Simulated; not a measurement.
# Bi2Ag2K4, PBE: a self-consistent calculation at fixed positions

Program: an electronic-structure code (development build), plane waves with its own PAW datasets. The cell is strained, with displaced atoms. It was generated, and needn't be a real material.

## Input

Lengths are in Å, energies in eV and positions fractional. Keys for the starting density, mixing and convergence are left out.

```yaml
crystal:
  lattice:
    - [5.316097, 4.210522, -0.03491]
    - [5.343115, -4.244568, -0.039045]
    - [0.044331, -0.003124, -6.329916]
  atoms:
    - { symbol: Bi, position: [0.23649, 0.775844, 0.756573] }
    - { symbol: Bi, position: [0.762172, 0.225693, 0.24862] }
    - { symbol: Ag, position: [0.5036, 0.497328, 0.997891] }
    - { symbol: Ag, position: [0.504029, 0.509404, 0.503175] }
    - { symbol: K, position: [0.678461, 0.973898, 0.741806] }
    - { symbol: K, position: [0.324911, 0.021616, 0.232218] }
    - { symbol: K, position: [0.973237, 0.680479, 0.268564] }
    - { symbol: K, position: [0.01792, 0.319372, 0.7507] }
kpoints:
  mp_grid: { grid: [3, 3, 3], shift: [0.0, 0.0, 0.5] }
magnetization:
  spin_polarized: false
scf:
  occupations: { method: fermi_dirac }
  lower_state_search: "off"
hamiltonian:
  pseudopotentials: { kind: paw }
  xc: pbe
basis:
  ecutwfc: 420
```

## Result

- Free energy: -46128.0590 eV per cell, -5766.0074 eV per atom (its zero depends on the PAW datasets)
- Energy extrapolated to zero smearing: -46128.0586 eV per cell
- Valence electrons: 104
- k-points at the start of the run: 14
- Spin: not polarised

Electrons near each atom are the smooth valence density's integral over a sphere (radii in Å: Bi 1.40, Ag 1.40, K 1.40). The spheres may overlap, only waves up to 11 Å⁻¹ are summed, and the values aren't ionic charges.

| Atom | Electrons |
|---|---|
| Bi 1 | 12.96 |
| Bi 2 | 12.96 |
| Ag 3 | 18.03 |
| Ag 4 | 18.01 |
| K 5 | 7.84 |
| K 6 | 7.84 |
| K 7 | 7.83 |
| K 8 | 7.83 |

Long-wave Fourier components of the smooth valence density, as the integral over the cell of the density times exp(-iG·r), in electrons:

| h k l | d, Å | Re | Im |
|---|---|---|---|
| 0 1 0 | 6.645 | -21.9 | 0.92 |
| 1 0 0 | 6.603 | -24.2 | 1.33 |
| 0 0 1 | 6.330 | 0.26 | 0.65 |
| 1 1 0 | 5.329 | 41.3 | -1.76 |
| 0 1 1 | 4.605 | -11.5 | -2.16 |
| 1 0 1 | 4.588 | 11.5 | -1.74 |
| 0 1 -1 | 4.562 | 12.9 | -1.29 |
| 1 0 -1 | 4.551 | -13.2 | -1.29 |
| 1 -1 0 | 4.228 | 1.98 | -0.29 |
| 1 1 1 | 4.105 | 2.61 | 0.39 |
| 1 1 -1 | 4.049 | -1.09 | -1.02 |
| 1 -1 -1 | 3.517 | 16.9 | -1.78 |
| 1 -1 1 | 3.514 | -17.7 | -0.86 |
| 0 2 0 | 3.322 | 13.8 | -0.70 |

This state isn't known to be the ground state.
